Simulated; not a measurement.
# O6Ba2YRu, a composed functional: a self-consistent calculation at fixed positions

Program: an electronic-structure code (development build), plane waves with its own PAW datasets. The cell is a slab in vacuum. It was generated, and needn't be a real material.

## Input

Lengths are in Å, energies in eV and positions fractional. Keys for the starting density, mixing and convergence are left out.

```yaml
crystal:
  lattice:
    - [5.896623, 0.0, 0.0]
    - [0.254505, 8.426833, 0.0]
    - [0.0, 0.0, 18.84256837]
  atoms:
    - { symbol: O, position: [0.112749, 0.383336, 0.45409445] }
    - { symbol: O, position: [0.382305, 0.123834, 0.54606721] }
    - { symbol: O, position: [0.146321, 0.862376, 0.45561965] }
    - { symbol: O, position: [0.372519, 0.634378, 0.52904936] }
    - { symbol: O, position: [0.868449, 0.60885, 0.53029074] }
    - { symbol: O, position: [0.849888, 0.11634, 0.54889377] }
    - { symbol: Ba, position: [0.601211, 0.37432, 0.45757059] }
    - { symbol: Ba, position: [0.62877, 0.875306, 0.45597151] }
    - { symbol: "Y", position: [0.11578, 0.107504, 0.45110623] }
    - { symbol: Ru, position: [0.11622, 0.627779, 0.46367796] }
kpoints:
  mp_grid: { grid: [3, 2, 1], shift: [0.0, 0.5, 0.0] }
magnetization:
  spin_polarized: false
scf:
  occupations: { method: cold, width: 0.0113 }
  lower_state_search: "off"
hamiltonian:
  pseudopotentials: { kind: paw }
  xc: { exchange: r2scan, correlation: pbe }
efield:
  axis: 3
  dipole_correction: true
basis:
  ecutwfc: 500
```

## Result

- Free energy: -25082.7456 eV per cell, -2508.2746 eV per atom (its zero depends on the PAW datasets)
- Energy extrapolated to zero smearing: -25082.7452 eV per cell
- Valence electrons: 83
- k-points at the start of the run: 3
- Spin: not polarised

Electrons near each atom are the smooth valence density's integral over a sphere (radii in Å: O 0.95, Ba 1.40, Y 1.40, Ru 1.40). The spheres may overlap, only waves up to 11 Å⁻¹ are summed, and the values aren't ionic charges.

| Atom | Electrons |
|---|---|
| O 1 | 5.59 |
| O 2 | 5.36 |
| O 3 | 5.70 |
| O 4 | 5.49 |
| O 5 | 5.48 |
| O 6 | 5.35 |
| Ba 7 | 7.31 |
| Ba 8 | 7.31 |
| Y 9 | 9.00 |
| Ru 10 | 15.23 |

Long-wave Fourier components of the smooth valence density, as its integral over the cell times exp(-iG·r), in electrons:

| h k l | d, Å | Re | Im |
|---|---|---|---|
| 0 0 1 | 18.843 | -78.8 | -9.12 |
| 0 0 2 | 9.421 | 67.2 | 16.2 |
| 0 1 0 | 8.427 | -3.14 | 5.08 |
| 0 1 1 | 7.693 | 5.13 | -3.93 |
| 0 1 -1 | 7.693 | 1.69 | -6.51 |
| 0 1 2 | 6.281 | -7.33 | 3.15 |
| 0 1 -2 | 6.281 | -0.93 | 8.03 |
| 0 0 3 | 6.281 | -50.7 | -20.0 |
| 1 0 0 | 5.894 | 13.0 | -13.1 |
| 1 0 1 | 5.625 | -16.5 | 8.67 |
| 1 0 -1 | 5.625 | -8.43 | 16.5 |
| 0 1 3 | 5.036 | 9.31 | -2.73 |
| 0 1 -3 | 5.036 | 0.79 | -9.33 |
| 1 0 2 | 4.997 | 18.3 | -3.70 |

This state isn't known to be the ground state.
